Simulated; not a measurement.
# Al2O2Pt2, r2SCAN: a self-consistent calculation at fixed positions

Program: an electronic-structure code (development build), plane waves with its own PAW datasets. The cell is a known structure type with other elements put in, at an estimated volume. It was generated, and needn't be a real material.

## Input

Lengths are in Å, energies in eV and positions fractional. Keys for the starting density, mixing and convergence are left out.

```yaml
crystal:
  lattice:
    - [3.335193, 0.0, 0.0]
    - [0.0, 3.32598, 0.0]
    - [0.0, 0.0, 7.066555]
  atoms:
    - { symbol: Al, position: [0.0, 0.5, 0.07] }
    - { symbol: Al, position: [0.5, 0.0, 0.93] }
    - { symbol: O, position: [0.0, 0.0, 0.94] }
    - { symbol: O, position: [0.5, 0.5, 0.06] }
    - { symbol: Pt, position: [0.0, 0.0, 0.3] }
    - { symbol: Pt, position: [0.5, 0.5, 0.7] }
kpoints:
  mp_grid: { grid: [5, 5, 3], shift: [0.5, 0.5, 0.0] }
magnetization:
  spin_polarized: false
scf:
  occupations: { method: fermi_dirac }
  lower_state_search: "off"
hamiltonian:
  pseudopotentials: { kind: paw }
  xc: r2scan
basis:
  ecutwfc: 500
```

## Result

- Free energy: -27290.0237 eV per cell, -4548.3373 eV per atom (its zero depends on the PAW datasets)
- Energy extrapolated to zero smearing: -27290.0064 eV per cell
- Valence electrons: 54
- k-points at the start of the run: 18
- Spin: not polarised

Electrons near each atom are the smooth valence density's integral over a sphere (radii in Å: Al 1.40, O 0.95, Pt 1.40). The spheres may overlap, only waves up to 11 Å⁻¹ are summed, and the values aren't ionic charges.

| Atom | Electrons |
|---|---|
| Al 1 | 5.28 |
| Al 2 | 5.28 |
| O 3 | 6.11 |
| O 4 | 6.11 |
| Pt 5 | 17.02 |
| Pt 6 | 17.02 |

Long-wave Fourier components of the smooth valence density, as its integral over the cell times exp(-iG·r), in electrons:

| h k l | d, Å | Re | Im |
|---|---|---|---|
| 0 0 1 | 7.067 | 4.42 | 0.00 |
| 0 0 2 | 3.533 | -12.3 | 0.00 |
| 1 0 1 | 3.016 | 0.00 | -18.1 |
| 1 0 -1 | 3.016 | 0.00 | 18.1 |
| 0 1 1 | 3.009 | 0.00 | -17.1 |
| 0 1 -1 | 3.009 | 0.00 | 17.1 |
| 1 0 2 | 2.425 | 0.00 | 14.9 |
| 1 0 -2 | 2.425 | 0.00 | -14.9 |
| 0 1 2 | 2.422 | 0.00 | 15.5 |
| 0 1 -2 | 2.422 | 0.00 | -15.5 |
| 0 0 3 | 2.356 | 16.3 | 0.00 |
| 1 1 0 | 2.355 | 24.2 | 0.00 |
| 1 -1 0 | 2.355 | 24.2 | 0.00 |
| 1 1 1 | 2.234 | 1.95 | 0.00 |

This state isn't known to be the ground state.
